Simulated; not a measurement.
# BrI2NLi6, PBE: a self-consistent calculation at fixed positions

Program: an electronic-structure code (development build), plane waves with its own PAW datasets. The cell is disordered. It was generated, and needn't be a real material.

## Input

Lengths are in Å, energies in eV and positions fractional. Keys for the starting density, mixing and convergence are left out.

```yaml
crystal:
  lattice:
    - [4.927088, 0.24316, 0.39761]
    - [-0.37288, 6.482074, 0.338279]
    - [-0.306035, 0.616314, 6.547347]
  atoms:
    - { symbol: Br, position: [0.582045, 0.546425, 0.829144] }
    - { symbol: I, position: [0.107311, 0.868922, 0.186268] }
    - { symbol: I, position: [0.683015, 0.166188, 0.697827] }
    - { symbol: "N", position: [0.838617, 0.185623, 0.294865] }
    - { symbol: Li, position: [0.08395, 0.717627, 0.809197] }
    - { symbol: Li, position: [0.194173, 0.072317, 0.527829] }
    - { symbol: Li, position: [0.064354, 0.492863, 0.480794] }
    - { symbol: Li, position: [0.082202, 0.288153, 0.964933] }
    - { symbol: Li, position: [0.642279, 0.82199, 0.468299] }
    - { symbol: Li, position: [0.555522, 0.490806, 0.249749] }
kpoints:
  mp_grid: { grid: [4, 3, 3], shift: [0.5, 0.5, 0.5] }
magnetization:
  spin_polarized: false
scf:
  occupations: { method: fermi_dirac }
  lower_state_search: "off"
hamiltonian:
  pseudopotentials: { kind: paw }
  xc: pbe
basis:
  ecutwfc: 420
```

## Result

- Free energy: -19422.0531 eV per cell, -1942.2053 eV per atom (its zero depends on the PAW datasets)
- Energy extrapolated to zero smearing: -19421.9663 eV per cell
- Valence electrons: 64
- k-points at the start of the run: 18
- Spin: not polarised

Electrons near each atom are the smooth valence density's integral over a sphere (radii in Å: Br 1.40, I 1.40, N 1.02, Li 1.40). The spheres may overlap, only waves up to 11 Å⁻¹ are summed, and the values aren't ionic charges.

| Atom | Electrons |
|---|---|
| Br 1 | 6.15 |
| I 2 | 15.08 |
| I 3 | 15.12 |
| N 4 | 4.41 |
| Li 5 | 2.56 |
| Li 6 | 2.63 |
| Li 7 | 2.52 |
| Li 8 | 2.48 |
| Li 9 | 2.53 |
| Li 10 | 2.46 |

Long-wave Fourier components of the smooth valence density, as its integral over the cell times exp(-iG·r), in electrons:

| h k l | d, Å | Re | Im |
|---|---|---|---|
| 0 0 1 | 6.506 | -1.62 | 0.88 |
| 0 1 0 | 6.430 | 11.2 | -3.80 |
| 0 1 1 | 4.955 | 11.1 | 1.54 |
| 1 0 0 | 4.945 | 6.37 | 7.60 |
| 0 1 -1 | 4.268 | -15.6 | 12.1 |
| 1 0 1 | 4.014 | -9.86 | -21.8 |
| 1 -1 0 | 3.938 | -8.19 | -7.39 |
| 1 1 0 | 3.902 | 23.2 | 6.24 |
| 1 0 -1 | 3.865 | 17.5 | 7.93 |
| 1 1 1 | 3.540 | -1.87 | -9.12 |
| 1 -1 -1 | 3.462 | 12.8 | 2.66 |
| 1 -1 1 | 3.284 | -1.40 | -14.2 |
| 0 0 2 | 3.253 | -17.3 | -7.05 |
| 0 2 0 | 3.215 | -5.65 | -2.58 |

This state isn't known to be the ground state.
